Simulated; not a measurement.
# F6RhZn, r2SCAN: a self-consistent calculation at fixed positions

Program: an electronic-structure code (development build), plane waves with its own PAW datasets. The cell is a known structure type with other elements put in, at an estimated volume. It was generated, and needn't be a real material.

## Input

Lengths are in Å, energies in eV and positions fractional. Keys for the starting density, mixing and convergence are left out.

```yaml
crystal:
  lattice:
    - [2.436419, 4.219996, 0.0]
    - [-2.436419, 4.219996, 0.0]
    - [0.0, -2.81333, 4.492195]
  atoms:
    - { symbol: F, position: [0.244, 0.624, 0.775] }
    - { symbol: F, position: [0.907, 0.244, 0.775] }
    - { symbol: F, position: [0.624, 0.907, 0.775] }
    - { symbol: F, position: [0.756, 0.376, 0.225] }
    - { symbol: F, position: [0.093, 0.756, 0.225] }
    - { symbol: F, position: [0.376, 0.093, 0.225] }
    - { symbol: Rh, position: [0.0, 0.0, 0.0] }
    - { symbol: Zn, position: [0.5, 0.5, 0.5] }
kpoints:
  mp_grid: { grid: [5, 5, 4], shift: [0.0, 0.0, 0.0] }
magnetization:
  spin_polarized: false
scf:
  occupations: { method: gaussian, width: 0.0374 }
  lower_state_search: "off"
hamiltonian:
  pseudopotentials: { kind: paw }
  xc: r2scan
basis:
  ecutwfc: 500
```

## Result

- Free energy: -14597.3588 eV per cell, -1824.6698 eV per atom (its zero depends on the PAW datasets)
- Energy extrapolated to zero smearing: -14597.3524 eV per cell
- Valence electrons: 71
- k-points at the start of the run: 51
- Spin: not polarised

Electrons near each atom are the smooth valence density's integral over a sphere (radii in Å: F 0.96, Rh 1.40, Zn 1.40). The spheres may overlap, only waves up to 11 Å⁻¹ are summed, and the values aren't ionic charges.

| Atom | Electrons |
|---|---|
| F 1 | 6.81 |
| F 2 | 6.81 |
| F 3 | 6.81 |
| F 4 | 6.81 |
| F 5 | 6.81 |
| F 6 | 6.81 |
| Rh 7 | 18.14 |
| Zn 8 | 11.44 |

Long-wave Fourier components of the smooth valence density, as its integral over the cell times exp(-iG·r), in electrons:

| h k l | d, Å | Re | Im |
|---|---|---|---|
| 0 0 1 | 4.492 | 9.35 | 0.00 |
| 0 1 0 | 4.027 | 5.07 | 0.00 |
| 1 0 0 | 4.027 | 5.07 | 0.00 |
| 1 1 -1 | 4.027 | 5.07 | 0.00 |
| 1 1 0 | 3.576 | 24.0 | 0.00 |
| 0 1 -1 | 3.576 | 24.0 | 0.00 |
| 1 0 -1 | 3.576 | 24.0 | 0.00 |
| 0 1 1 | 2.633 | 14.8 | 0.00 |
| 1 0 1 | 2.633 | 14.8 | 0.00 |
| 1 1 -2 | 2.633 | 14.8 | 0.00 |
| 1 2 -1 | 2.436 | 2.20 | 0.00 |
| 1 -1 0 | 2.436 | 2.20 | 0.00 |
| 2 1 -1 | 2.436 | 2.20 | 0.00 |
| 1 1 1 | 2.272 | 0.10 | 0.00 |

This state isn't known to be the ground state.
